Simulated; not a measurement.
# Ni6Se8P2, r2SCAN: a self-consistent calculation at fixed positions

Program: an electronic-structure code (development build), plane waves with its own PAW datasets. The cell is a known structure type with other elements put in, then strained and with its atoms displaced. It was generated, and needn't be a real material.

## Input

Lengths are in Å, energies in eV and positions fractional. Keys for the starting density, mixing and convergence are left out.

```yaml
crystal:
  lattice:
    - [7.376093, -0.013496, -0.001495]
    - [-0.011744, 6.584782, 0.02796]
    - [-0.001249, 0.026851, 6.152303]
  atoms:
    - { symbol: Ni, position: [0.496703, 0.351077, 0.594913] }
    - { symbol: Ni, position: [0.015687, 0.670383, 0.061137] }
    - { symbol: Ni, position: [0.240368, 0.803163, 0.532194] }
    - { symbol: Ni, position: [0.243301, 0.223034, 0.079246] }
    - { symbol: Ni, position: [0.750857, 0.788415, 0.596905] }
    - { symbol: Ni, position: [0.748148, 0.191152, 0.049434] }
    - { symbol: Se, position: [0.254849, 0.148003, 0.673273] }
    - { symbol: Se, position: [0.248336, 0.79056, 0.202757] }
    - { symbol: Se, position: [0.778128, 0.151056, 0.671513] }
    - { symbol: Se, position: [0.723016, 0.783344, 0.177964] }
    - { symbol: Se, position: [0.959133, 0.308783, 0.200848] }
    - { symbol: Se, position: [0.498046, 0.715549, 0.747109] }
    - { symbol: Se, position: [0.017968, 0.613059, 0.685818] }
    - { symbol: Se, position: [0.497677, 0.346441, 0.210913] }
    - { symbol: P, position: [0.009327, 0.34574, 0.567018] }
    - { symbol: P, position: [0.515418, 0.667669, 0.031084] }
kpoints:
  mp_grid: { grid: [3, 3, 3], shift: [0.5, 0.5, 0.0] }
magnetization:
  spin_polarized: false
scf:
  occupations: { method: fermi_dirac }
  lower_state_search: "off"
hamiltonian:
  pseudopotentials: { kind: paw }
  xc: r2scan
basis:
  ecutwfc: 500
```

## Result

- Free energy: -80409.0054 eV per cell, -5025.5628 eV per atom (its zero depends on the PAW datasets)
- Energy extrapolated to zero smearing: -80408.7920 eV per cell
- Valence electrons: 246
- k-points at the start of the run: 14
- Spin: not polarised

Electrons near each atom are the smooth valence density's integral over a sphere (radii in Å: Ni 1.38, Se 1.40, P 1.39). The spheres may overlap, only waves up to 11 Å⁻¹ are summed, and the values aren't ionic charges.

| Atom | Electrons |
|---|---|
| Ni 1 | 17.58 |
| Ni 2 | 17.92 |
| Ni 3 | 18.14 |
| Ni 4 | 17.62 |
| Ni 5 | 17.81 |
| Ni 6 | 18.09 |
| Se 7 | 15.19 |
| Se 8 | 15.65 |
| Se 9 | 15.26 |
| Se 10 | 15.51 |
| Se 11 | 15.65 |
| Se 12 | 16.03 |
| Se 13 | 15.72 |
| Se 14 | 15.30 |
| P 15 | 5.46 |
| P 16 | 6.48 |

Long-wave Fourier components of the smooth valence density, as its integral over the cell times exp(-iG·r), in electrons:

| h k l | d, Å | Re | Im |
|---|---|---|---|
| 1 0 0 | 7.376 | 0.79 | -0.57 |
| 0 1 0 | 6.585 | -7.59 | 4.37 |
| 0 0 1 | 6.152 | 1.45 | 2.34 |
| 1 -1 0 | 4.921 | -5.24 | -10.9 |
| 1 1 0 | 4.903 | 2.03 | 14.3 |
| 1 0 -1 | 4.725 | 20.1 | 16.2 |
| 1 0 1 | 4.724 | 10.0 | -3.41 |
| 0 1 1 | 4.515 | -14.2 | -11.8 |
| 0 1 -1 | 4.476 | 6.11 | -22.3 |
| 1 -1 -1 | 3.855 | -2.21 | 2.75 |
| 1 1 1 | 3.846 | -11.2 | -5.13 |
| 1 -1 1 | 3.830 | -11.3 | 13.5 |
| 1 1 -1 | 3.823 | -8.69 | 7.42 |
| 2 0 0 | 3.688 | -25.6 | -1.77 |

This state isn't known to be the ground state.
